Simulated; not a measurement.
# Sb4As2S4, PBE: a self-consistent calculation at fixed positions

Program: an electronic-structure code (development build), plane waves with its own PAW datasets. The cell is strained, with displaced atoms. It was generated, and needn't be a real material.

## Input

Lengths are in Å, energies in eV and positions fractional. Keys for the starting density, mixing and convergence are left out.

```yaml
crystal:
  lattice:
    - [-0.063128, 3.834816, 0.027642]
    - [5.390972, -2.003115, 0.040283]
    - [-0.192298, 1.839286, -11.19469]
  atoms:
    - { symbol: Sb, position: [0.948002, 0.725704, 0.814055] }
    - { symbol: Sb, position: [0.013835, 0.236849, 0.172991] }
    - { symbol: Sb, position: [0.771516, 0.195314, 0.604752] }
    - { symbol: Sb, position: [0.247127, 0.800714, 0.394887] }
    - { symbol: As, position: [0.427781, 0.794725, 0.990338] }
    - { symbol: As, position: [0.616364, 0.233047, 0.995451] }
    - { symbol: S, position: [0.210473, 0.215923, 0.748237] }
    - { symbol: S, position: [0.737704, 0.790422, 0.231805] }
    - { symbol: S, position: [0.598695, 0.752204, 0.592396] }
    - { symbol: S, position: [0.393272, 0.203485, 0.391685] }
kpoints:
  mp_grid: { grid: [5, 4, 2], shift: [0.0, 0.0, 0.0] }
magnetization:
  spin_polarized: false
scf:
  occupations: { method: fermi_dirac }
  lower_state_search: "off"
hamiltonian:
  pseudopotentials: { kind: paw }
  xc: pbe
basis:
  ecutwfc: 420
```

## Result

- Free energy: -39258.2355 eV per cell, -3925.8236 eV per atom (its zero depends on the PAW datasets)
- Energy extrapolated to zero smearing: -39258.2205 eV per cell
- Valence electrons: 114
- k-points at the start of the run: 22
- Spin: not polarised

Electrons near each atom are the smooth valence density's integral over a sphere (radii in Å: Sb 1.40, As 1.40, S 1.32). The spheres may overlap, only waves up to 11 Å⁻¹ are summed, and the values aren't ionic charges.

| Atom | Electrons |
|---|---|
| Sb 1 | 12.94 |
| Sb 2 | 13.00 |
| Sb 3 | 13.09 |
| Sb 4 | 13.24 |
| As 5 | 14.01 |
| As 6 | 14.02 |
| S 7 | 5.34 |
| S 8 | 5.36 |
| S 9 | 5.32 |
| S 10 | 5.48 |

Long-wave Fourier components of the smooth valence density, as its integral over the cell times exp(-iG·r), in electrons:

| h k l | d, Å | Re | Im |
|---|---|---|---|
| 0 0 1 | 11.205 | 10.1 | 1.32 |
| 0 0 2 | 5.603 | 10.2 | 0.23 |
| 0 1 0 | 5.356 | 15.5 | -0.23 |
| 0 1 -1 | 4.880 | 2.17 | 1.77 |
| 0 1 1 | 4.786 | -6.89 | -4.25 |
| 0 1 -2 | 3.920 | 34.0 | -0.08 |
| 0 1 2 | 3.825 | -23.1 | -1.75 |
| 0 0 3 | 3.735 | 11.9 | 0.75 |
| 1 -1 0 | 3.603 | -21.0 | 2.97 |
| 1 -1 1 | 3.596 | 8.28 | 1.04 |
| 1 0 0 | 3.540 | -1.89 | 4.69 |
| 1 0 1 | 3.515 | -18.5 | 4.78 |
| 1 -1 -1 | 3.284 | -11.6 | 0.48 |
| 1 -1 2 | 3.270 | 0.12 | -1.65 |

This state isn't known to be the ground state.
